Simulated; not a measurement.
# BaY2NiO5, PBE: a self-consistent calculation at fixed positions

Program: an electronic-structure code (development build), plane waves with its own PAW datasets. The cell is a known structure type with other elements put in, at an estimated volume. It was generated, and needn't be a real material.

## Input

Lengths are in Å, energies in eV and positions fractional. Keys for the starting density, mixing and convergence are left out.

```yaml
crystal:
  lattice:
    - [0.0, 5.840985, 0.0]
    - [3.832953, 0.0, 0.0]
    - [1.916476, 2.920492, -5.649911]
  atoms:
    - { symbol: Ba, position: [0.5, 0.5, 0.0] }
    - { symbol: "Y", position: [0.20323, 0.70323, 0.59354] }
    - { symbol: "Y", position: [0.79677, 0.29677, 0.40646] }
    - { symbol: Ni, position: [0.0, 0.0, 0.0] }
    - { symbol: O, position: [0.3897, 0.1504, 0.6992] }
    - { symbol: O, position: [0.9111, 0.1504, 0.6992] }
    - { symbol: O, position: [0.6103, 0.8496, 0.3008] }
    - { symbol: O, position: [0.0889, 0.8496, 0.3008] }
    - { symbol: O, position: [0.0, 0.5, 0.0] }
kpoints:
  mp_grid: { grid: [4, 5, 3], shift: [0.0, 0.0, 0.5] }
magnetization:
  spin_polarized: false
scf:
  occupations: { method: fermi_dirac, width: 0.0119 }
  lower_state_search: "off"
hamiltonian:
  pseudopotentials: { kind: paw }
  xc: pbe
basis:
  ecutwfc: 420
```

## Result

- Free energy: -22335.1220 eV per cell, -2481.6802 eV per atom (its zero depends on the PAW datasets)
- Energy extrapolated to zero smearing: -22335.1192 eV per cell
- Valence electrons: 80
- k-points at the start of the run: 31
- Spin: not polarised

Electrons near each atom are the smooth valence density's integral over a sphere (radii in Å: Ba 1.40, Y 1.40, Ni 1.38, O 0.95). The spheres may overlap, only waves up to 11 Å⁻¹ are summed, and the values aren't ionic charges.

| Atom | Electrons |
|---|---|
| Ba 1 | 7.35 |
| Y 2 | 9.01 |
| Y 3 | 9.01 |
| Ni 4 | 17.92 |
| O 5 | 5.65 |
| O 6 | 5.65 |
| O 7 | 5.65 |
| O 8 | 5.65 |
| O 9 | 5.75 |

Long-wave Fourier components of the smooth valence density, as its integral over the cell times exp(-iG·r), in electrons:

| h k l | d, Å | Re | Im |
|---|---|---|---|
| 0 0 1 | 5.650 | 7.82 | 0.00 |
| 1 0 0 | 5.189 | 20.7 | 0.00 |
| 1 0 1 | 5.189 | 20.7 | 0.00 |
| 0 1 0 | 3.630 | 13.1 | 0.00 |
| 0 1 1 | 3.630 | 13.1 | 0.00 |
| 1 1 1 | 3.205 | 2.86 | 0.00 |
| 1 -1 0 | 3.205 | 2.86 | 0.00 |
| 1 0 -1 | 3.166 | 4.87 | 0.00 |
| 1 0 2 | 3.166 | 4.87 | 0.00 |
| 2 0 1 | 2.921 | 13.5 | 0.00 |
| 0 0 2 | 2.825 | 10.3 | 0.00 |
| 1 1 0 | 2.787 | 19.5 | 0.00 |
| 1 1 2 | 2.787 | 19.5 | 0.00 |
| 1 -1 1 | 2.787 | 19.5 | 0.00 |

This state isn't known to be the ground state.
